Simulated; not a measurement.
# P2ZrH2N6, r2SCAN: a self-consistent calculation at fixed positions

Program: an electronic-structure code (development build), plane waves with its own PAW datasets. The cell is a known structure type with other elements put in, then strained and with its atoms displaced. It was generated, and needn't be a real material.

## Input

Lengths are in Å, energies in eV and positions fractional. Keys for the starting density, mixing and convergence are left out.

```yaml
crystal:
  lattice:
    - [5.649362, 0.037793, -0.093718]
    - [-2.791951, 4.907473, 0.024714]
    - [-0.096503, -0.026331, 5.725983]
  atoms:
    - { symbol: P, position: [0.363994, 0.676254, 0.303582] }
    - { symbol: P, position: [0.67184, 0.324511, 0.709785] }
    - { symbol: Zr, position: [0.988888, 0.994193, 0.00942] }
    - { symbol: H, position: [0.33211, 0.686059, 0.532996] }
    - { symbol: H, position: [0.678246, 0.337014, 0.455841] }
    - { symbol: "N", position: [0.191345, 0.814791, 0.204874] }
    - { symbol: "N", position: [0.202297, 0.36403, 0.209204] }
    - { symbol: "N", position: [0.648595, 0.807885, 0.196499] }
    - { symbol: "N", position: [0.830476, 0.190009, 0.789545] }
    - { symbol: "N", position: [0.816043, 0.624238, 0.777018] }
    - { symbol: "N", position: [0.367834, 0.185145, 0.789183] }
kpoints:
  mp_grid: { grid: [4, 4, 3], shift: [0.0, 0.5, 0.5] }
magnetization:
  spin_polarized: false
scf:
  occupations: { method: cold, width: 0.0308 }
  lower_state_search: "off"
hamiltonian:
  pseudopotentials: { kind: paw }
  xc: r2scan
basis:
  ecutwfc: 500
```

## Result

- Free energy: -8048.1080 eV per cell, -731.6462 eV per atom (its zero depends on the PAW datasets)
- Energy extrapolated to zero smearing: -8048.1088 eV per cell
- Valence electrons: 54
- k-points at the start of the run: 24
- Spin: not polarised

Electrons near each atom are the smooth valence density's integral over a sphere (radii in Å: P 1.39, Zr 1.40, H 0.66, N 1.02). The spheres may overlap, only waves up to 11 Å⁻¹ are summed, and the values aren't ionic charges.

| Atom | Electrons |
|---|---|
| P 1 | 7.57 |
| P 2 | 8.19 |
| Zr 3 | 10.24 |
| H 4 | 0.83 |
| H 5 | 0.74 |
| N 6 | 4.89 |
| N 7 | 4.85 |
| N 8 | 5.07 |
| N 9 | 5.11 |
| N 10 | 4.96 |
| N 11 | 4.86 |

Long-wave Fourier components of the smooth valence density, as its integral over the cell times exp(-iG·r), in electrons:

| h k l | d, Å | Re | Im |
|---|---|---|---|
| 0 0 1 | 5.723 | 12.5 | -0.26 |
| 1 0 0 | 4.927 | 5.54 | 1.01 |
| 0 1 0 | 4.926 | 5.75 | 0.14 |
| 1 -1 0 | 4.872 | 6.79 | 0.24 |
| 1 0 -1 | 3.797 | 20.4 | -0.20 |
| 1 -1 -1 | 3.755 | -2.34 | 2.20 |
| 0 1 -1 | 3.750 | -3.20 | 0.84 |
| 0 1 1 | 3.717 | 21.0 | -0.38 |
| 1 0 1 | 3.674 | -2.90 | 0.93 |
| 1 -1 1 | 3.666 | 20.1 | -1.17 |
| 0 0 2 | 2.862 | -12.4 | -1.58 |
| 1 1 0 | 2.855 | 4.01 | -0.16 |
| 2 -1 0 | 2.823 | 3.43 | 0.48 |
| 1 -2 0 | 2.823 | 3.81 | 0.23 |

This state isn't known to be the ground state.
